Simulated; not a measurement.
# Se8Rh3, LDA: a self-consistent calculation at fixed positions

Program: an electronic-structure code (development build), plane waves with its own PAW datasets. The cell is strained, with displaced atoms. It was generated, and needn't be a real material.

## Input

Lengths are in Å, energies in eV and positions fractional. Keys for the starting density, mixing and convergence are left out.

```yaml
crystal:
  lattice:
    - [4.241483, 2.404493, 3.453858]
    - [-4.484737, 2.59988, 3.617817]
    - [0.047582, -4.72487, 3.333019]
  atoms:
    - { symbol: Se, position: [0.871493, 0.139968, 0.609773] }
    - { symbol: Se, position: [0.594196, 0.919166, 0.113966] }
    - { symbol: Se, position: [0.131282, 0.585503, 0.864998] }
    - { symbol: Se, position: [0.131338, 0.888056, 0.393853] }
    - { symbol: Se, position: [0.379073, 0.095631, 0.912093] }
    - { symbol: Se, position: [0.9009, 0.39156, 0.167324] }
    - { symbol: Rh, position: [0.471376, 0.510377, 0.002472] }
    - { symbol: Rh, position: [0.958832, 0.50272, 0.519008] }
    - { symbol: Rh, position: [0.469745, 0.038536, 0.458743] }
    - { symbol: Se, position: [0.375328, 0.413943, 0.387564] }
    - { symbol: Se, position: [0.616792, 0.600622, 0.580874] }
kpoints:
  mp_grid: { grid: [3, 3, 3], shift: [0.5, 0.0, 0.0] }
magnetization:
  spin_polarized: false
scf:
  occupations: { method: fermi_dirac }
  lower_state_search: "off"
hamiltonian:
  pseudopotentials: { kind: paw }
  xc: lda
basis:
  ecutwfc: 420
```

## Result

- Free energy: -61902.0738 eV per cell, -5627.4613 eV per atom (its zero depends on the PAW datasets)
- Energy extrapolated to zero smearing: -61901.9948 eV per cell
- Valence electrons: 179
- k-points at the start of the run: 14
- Spin: not polarised

Electrons near each atom are the smooth valence density's integral over a sphere (radii in Å: Se 1.40, Rh 1.40). The spheres may overlap, only waves up to 11 Å⁻¹ are summed, and the values aren't ionic charges.

| Atom | Electrons |
|---|---|
| Se 1 | 14.99 |
| Se 2 | 15.50 |
| Se 3 | 15.32 |
| Se 4 | 15.09 |
| Se 5 | 15.23 |
| Se 6 | 15.24 |
| Rh 7 | 16.37 |
| Rh 8 | 16.98 |
| Rh 9 | 16.57 |
| Se 10 | 15.41 |
| Se 11 | 15.53 |

Long-wave Fourier components of the smooth valence density, as its integral over the cell times exp(-iG·r), in electrons:

| h k l | d, Å | Re | Im |
|---|---|---|---|
| 0 1 0 | 6.321 | -18.3 | -5.92 |
| 1 0 0 | 5.975 | -16.9 | -6.39 |
| 0 0 1 | 5.782 | -20.1 | -7.86 |
| 1 -1 0 | 4.357 | -21.6 | -1.05 |
| 1 1 0 | 4.327 | -13.2 | -4.42 |
| 0 1 -1 | 4.292 | -2.50 | 6.99 |
| 0 1 1 | 4.241 | -5.32 | -2.78 |
| 1 0 1 | 4.176 | -16.4 | -2.20 |
| 1 0 -1 | 4.134 | -16.5 | -14.4 |
| 1 -1 1 | 3.506 | -6.38 | 13.1 |
| 1 1 -1 | 3.465 | -5.80 | 4.47 |
| 1 1 1 | 3.463 | -13.2 | 11.5 |
| 1 -1 -1 | 3.454 | -2.10 | 8.41 |
| 0 2 0 | 3.160 | 58.0 | -7.60 |

This state isn't known to be the ground state.
